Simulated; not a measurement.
# Te6Ta6Ag, r2SCAN: a self-consistent calculation at fixed positions

Program: an electronic-structure code (development build), plane waves with its own PAW datasets. The cell is a known structure type with other elements put in, at an estimated volume. It was generated, and needn't be a real material.

## Input

Lengths are in Å, energies in eV and positions fractional. Keys for the starting density, mixing and convergence are left out.

```yaml
crystal:
  lattice:
    - [0.0, 4.654501, 0.0]
    - [8.857256, -2.32725, 0.0]
    - [4.457509, 0.0, -8.124961]
  atoms:
    - { symbol: Te, position: [0.88622, 0.77244, 0.64195] }
    - { symbol: Te, position: [0.11378, 0.22756, 0.35805] }
    - { symbol: Ta, position: [0.71559, 0.43118, 0.6898] }
    - { symbol: Ta, position: [0.28441, 0.56882, 0.3102] }
    - { symbol: Ag, position: [0.0, 0.0, 0.0] }
    - { symbol: Ta, position: [0.84841, 0.69682, 0.37681] }
    - { symbol: Ta, position: [0.15159, 0.30318, 0.62319] }
    - { symbol: Te, position: [0.81636, 0.63272, 0.09872] }
    - { symbol: Te, position: [0.18364, 0.36728, 0.90128] }
    - { symbol: Te, position: [0.53957, 0.07914, 0.74738] }
    - { symbol: Te, position: [0.46043, 0.92086, 0.25262] }
    - { symbol: Ta, position: [0.68426, 0.36852, 0.4315] }
    - { symbol: Ta, position: [0.31574, 0.63148, 0.5685] }
kpoints:
  mp_grid: { grid: [4, 3, 3], shift: [0.0, 0.0, 0.5] }
magnetization:
  spin_polarized: false
scf:
  occupations: { method: fermi_dirac }
  lower_state_search: "off"
hamiltonian:
  pseudopotentials: { kind: paw }
  xc: r2scan
basis:
  ecutwfc: 500
```

## Result

- Free energy: -109239.9963 eV per cell, -8403.0766 eV per atom (its zero depends on the PAW datasets)
- Energy extrapolated to zero smearing: -109239.8025 eV per cell
- Valence electrons: 193
- k-points at the start of the run: 19
- Spin: not polarised

Electrons near each atom are the smooth valence density's integral over a sphere (radii in Å: Te 1.40, Ta 1.40, Ag 1.40). The spheres may overlap, only waves up to 11 Å⁻¹ are summed, and the values aren't ionic charges.

| Atom | Electrons |
|---|---|
| Te 1 | 14.22 |
| Te 2 | 14.22 |
| Ta 3 | 11.53 |
| Ta 4 | 11.53 |
| Ag 5 | 17.95 |
| Ta 6 | 11.55 |
| Ta 7 | 11.55 |
| Te 8 | 14.21 |
| Te 9 | 14.21 |
| Te 10 | 14.21 |
| Te 11 | 14.21 |
| Ta 12 | 11.55 |
| Ta 13 | 11.55 |

Long-wave Fourier components of the smooth valence density, as its integral over the cell times exp(-iG·r), in electrons:

| h k l | d, Å | Re | Im |
|---|---|---|---|
| 0 0 1 | 8.125 | -23.9 | 0.00 |
| 0 1 1 | 7.789 | 47.5 | 0.00 |
| 0 1 0 | 7.765 | -16.6 | 0.00 |
| 0 1 2 | 4.628 | 19.7 | 0.00 |
| 0 1 -1 | 4.614 | 4.98 | 0.00 |
| 1 -1 0 | 4.459 | 19.5 | 0.00 |
| 1 0 0 | 4.459 | 19.5 | 0.00 |
| 0 2 1 | 4.429 | 22.7 | 0.00 |
| 1 0 1 | 4.158 | 8.12 | 0.00 |
| 1 -1 -1 | 4.158 | 8.12 | 0.00 |
| 0 0 2 | 4.062 | -6.13 | 0.00 |
| 0 2 2 | 3.894 | -11.8 | 0.00 |
| 0 2 0 | 3.883 | -0.26 | 0.00 |
| 1 -1 1 | 3.699 | 16.2 | 0.00 |

This state isn't known to be the ground state.
